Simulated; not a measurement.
# Rh4Th2, r2SCAN: a self-consistent calculation at fixed positions

Program: an electronic-structure code (development build), plane waves with its own PAW datasets. The cell matches entry 1523002 of the Crystallography Open Database, at 1.021 times its volume per atom.

## Input

Lengths are in Å, energies in eV and positions fractional. Keys for the starting density, mixing and convergence are left out.

```yaml
crystal:
  lattice:
    - [4.66081789, 0.0, 0.0]
    - [-2.33040895, 4.03638509, 0.0]
    - [0.0, 0.0, 5.88920368]
  atoms:
    - { symbol: Rh, position: [0.0, 0.0, 0.0] }
    - { symbol: Rh, position: [0.0, 0.0, 0.5] }
    - { symbol: Th, position: [0.3333, 0.6667, 0.25] }
    - { symbol: Th, position: [0.6666, 0.3333, 0.75] }
    - { symbol: Rh, position: [0.3333, 0.6667, 0.75] }
    - { symbol: Rh, position: [0.6666, 0.3333, 0.25] }
kpoints:
  mp_grid: { grid: [5, 5, 3], shift: [0.0, 0.0, 0.0] }
magnetization:
  spin_polarized: false
scf:
  occupations: { method: gaussian, width: 0.1265 }
  lower_state_search: "off"
hamiltonian:
  pseudopotentials: { kind: paw }
  xc: r2scan
basis:
  ecutwfc: 500
```

## Result

- Free energy: -52155.2057 eV per cell, -8692.5343 eV per atom (its zero depends on the PAW datasets)
- Energy extrapolated to zero smearing: -52155.1999 eV per cell
- Valence electrons: 92
- k-points at the start of the run: 18
- Spin: not polarised

Electrons near each atom are the smooth valence density's integral over a sphere (radii in Å: Rh 1.40, Th 1.40). The spheres may overlap, only waves up to 11 Å⁻¹ are summed, and the values aren't ionic charges.

| Atom | Electrons |
|---|---|
| Rh 1 | 16.30 |
| Rh 2 | 16.30 |
| Th 3 | 8.81 |
| Th 4 | 8.81 |
| Rh 5 | 16.61 |
| Rh 6 | 16.61 |

Long-wave Fourier components of the smooth valence density, as its integral over the cell times exp(-iG·r), in electrons:

| h k l | d, Å | Re | Im |
|---|---|---|---|
| 1 0 0 | 4.036 | 6.89 | -0.01 |
| 1 -1 0 | 4.036 | 6.89 | -0.01 |
| 0 1 0 | 4.036 | 6.90 | 0.00 |
| 1 0 1 | 3.329 | 12.1 | 0.00 |
| 1 0 -1 | 3.329 | -12.1 | 0.00 |
| 1 -1 1 | 3.329 | -12.1 | 0.00 |
| 1 -1 -1 | 3.329 | 12.1 | 0.00 |
| 0 1 1 | 3.329 | -12.1 | 0.00 |
| 0 1 -1 | 3.329 | 12.1 | 0.00 |
| 0 0 2 | 2.945 | -7.45 | 0.00 |
| 1 0 2 | 2.379 | 27.6 | 0.00 |
| 1 0 -2 | 2.379 | 27.6 | 0.00 |
| 1 -1 2 | 2.379 | 27.6 | 0.00 |
| 1 -1 -2 | 2.379 | 27.6 | 0.00 |

This state isn't known to be the ground state.
